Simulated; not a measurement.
# BeSm3In, r2SCAN: a self-consistent calculation at fixed positions

Program: an electronic-structure code (development build), plane waves with its own PAW datasets. The cell is a known structure type with other elements put in, at an estimated volume. It was generated, and needn't be a real material.

## Input

Lengths are in Å, energies in eV and positions fractional. Keys for the starting density, mixing and convergence are left out.

```yaml
crystal:
  lattice:
    - [5.085926, 0.0, 0.0]
    - [0.0, 5.085926, 0.0]
    - [0.0, 0.0, 5.085926]
  atoms:
    - { symbol: Be, position: [0.5, 0.5, 0.5] }
    - { symbol: Sm, position: [0.5, 0.5, 0.0] }
    - { symbol: Sm, position: [0.0, 0.5, 0.5] }
    - { symbol: Sm, position: [0.5, 0.0, 0.5] }
    - { symbol: In, position: [0.0, 0.0, 0.0] }
kpoints:
  mp_grid: { grid: [4, 4, 4], shift: [0.5, 0.5, 0.5] }
magnetization:
  spin_polarized: false
scf:
  occupations: { method: fermi_dirac }
  lower_state_search: standard
hamiltonian:
  pseudopotentials: { kind: paw }
  xc: r2scan
basis:
  ecutwfc: 500
```

## Result

- Free energy: -30463.7198 eV per cell, -6092.7440 eV per atom (its zero depends on the PAW datasets)
- Energy extrapolated to zero smearing: -30463.4902 eV per cell
- Valence electrons: 63
- k-points at the start of the run: 32 (the crystal's symmetry wasn't imposed)
- Spin: not polarised

Electrons near each atom are the smooth valence density's integral over a sphere (radii in Å: Be 1.31, Sm 1.40, In 1.40). The spheres may overlap, only waves up to 11 Å⁻¹ are summed, and the values aren't ionic charges.

| Atom | Electrons |
|---|---|
| Be 1 | 2.35 |
| Sm 2 | 13.78 |
| Sm 3 | 13.78 |
| Sm 4 | 13.78 |
| In 5 | 11.46 |

Long-wave Fourier components of the smooth valence density, as its integral over the cell times exp(-iG·r), in electrons:

| h k l | d, Å | Re | Im |
|---|---|---|---|
| 0 0 1 | 5.086 | -3.32 | 0.00 |
| 0 1 0 | 5.086 | -3.32 | 0.00 |
| 1 0 0 | 5.086 | -3.32 | 0.00 |
| 0 1 1 | 3.596 | -0.27 | 0.00 |
| 0 1 -1 | 3.596 | -0.29 | 0.00 |
| 1 0 1 | 3.596 | -0.27 | 0.00 |
| 1 0 -1 | 3.596 | -0.29 | 0.00 |
| 1 1 0 | 3.596 | -0.27 | 0.00 |
| 1 -1 0 | 3.596 | -0.29 | 0.00 |
| 1 1 1 | 2.936 | 32.1 | 0.00 |
| 1 1 -1 | 2.936 | 32.1 | 0.00 |
| 1 -1 1 | 2.936 | 32.1 | 0.00 |
| 1 -1 -1 | 2.936 | 32.1 | 0.00 |
| 0 0 2 | 2.543 | 28.5 | 0.00 |

This state isn't known to be the ground state.
